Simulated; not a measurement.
# Bi2O2Cl2, HSE06: a self-consistent calculation at fixed positions

Program: an electronic-structure code (development build), plane waves with its own PAW datasets. The cell is strained, with displaced atoms. It was generated, and needn't be a real material.

## Input

Lengths are in Å, energies in eV and positions fractional. Keys for the starting density, mixing and convergence are left out.

```yaml
crystal:
  lattice:
    - [3.943708, -0.019122, 0.010102]
    - [-0.019122, 3.992278, 0.018419]
    - [0.01914, 0.034897, 7.506504]
  atoms:
    - { symbol: Bi, position: [0.988303, 0.467389, 0.170422] }
    - { symbol: Bi, position: [0.498364, 0.978945, 0.832386] }
    - { symbol: O, position: [0.005976, 0.044088, 0.981824] }
    - { symbol: O, position: [0.546832, 0.538482, 0.006787] }
    - { symbol: Cl, position: [0.972134, 0.533455, 0.645624] }
    - { symbol: Cl, position: [0.525161, 0.985217, 0.357054] }
kpoints:
  mp_grid: { grid: [3, 3, 2], shift: [0, 0, 0] }
magnetization:
  spin_polarized: false
scf:
  occupations: { method: gaussian, width: 0.029 }
hamiltonian:
  pseudopotentials: { kind: paw }
  xc: hse06
basis:
  ecutwfc: 420
```

## Result

The hybrid ran on the mesh above. Its free energy and density were then corrected to a 5×5×3 mesh, by adding the change that a PBE run showed between the two meshes.

- Free energy: -28097.0327 eV per cell, -4682.8388 eV per atom (its zero depends on the PAW datasets)
- Valence electrons: 56
- k-points at the start of the run: 10
- Spin: not polarised

Electrons near each atom are the smooth valence density's integral over a sphere (radii in Å: Bi 1.40, O 0.95, Cl 1.28). The spheres may overlap, only waves up to 11 Å⁻¹ are summed, and the values aren't ionic charges.

| Atom | Electrons |
|---|---|
| Bi 1 | 12.55 |
| Bi 2 | 12.55 |
| O 3 | 5.69 |
| O 4 | 5.70 |
| Cl 5 | 6.22 |
| Cl 6 | 6.20 |

Long-wave Fourier components of the smooth valence density, as its integral over the cell times exp(-iG·r), in electrons:

| h k l | d, Å | Re | Im |
|---|---|---|---|
| 0 0 1 | 7.506 | 16.4 | 0.39 |
| 0 1 0 | 3.992 | 0.15 | 0.56 |
| 1 0 0 | 3.943 | 0.20 | 3.49 |
| 0 0 2 | 3.753 | -2.24 | 0.92 |
| 0 1 1 | 3.538 | -2.77 | 8.37 |
| 0 1 -1 | 3.511 | 2.79 | -10.8 |
| 1 0 1 | 3.498 | 0.72 | -7.61 |
| 1 0 -1 | 3.484 | -0.54 | 8.86 |
| 1 -1 0 | 2.819 | -12.0 | 2.23 |
| 1 1 0 | 2.792 | -12.7 | -6.18 |
| 0 1 2 | 2.747 | -1.14 | 19.0 |
| 1 0 2 | 2.726 | 0.45 | -15.8 |
| 0 1 -2 | 2.722 | 1.34 | -18.8 |
| 1 0 -2 | 2.712 | -0.84 | 16.9 |

This state isn't known to be the ground state.
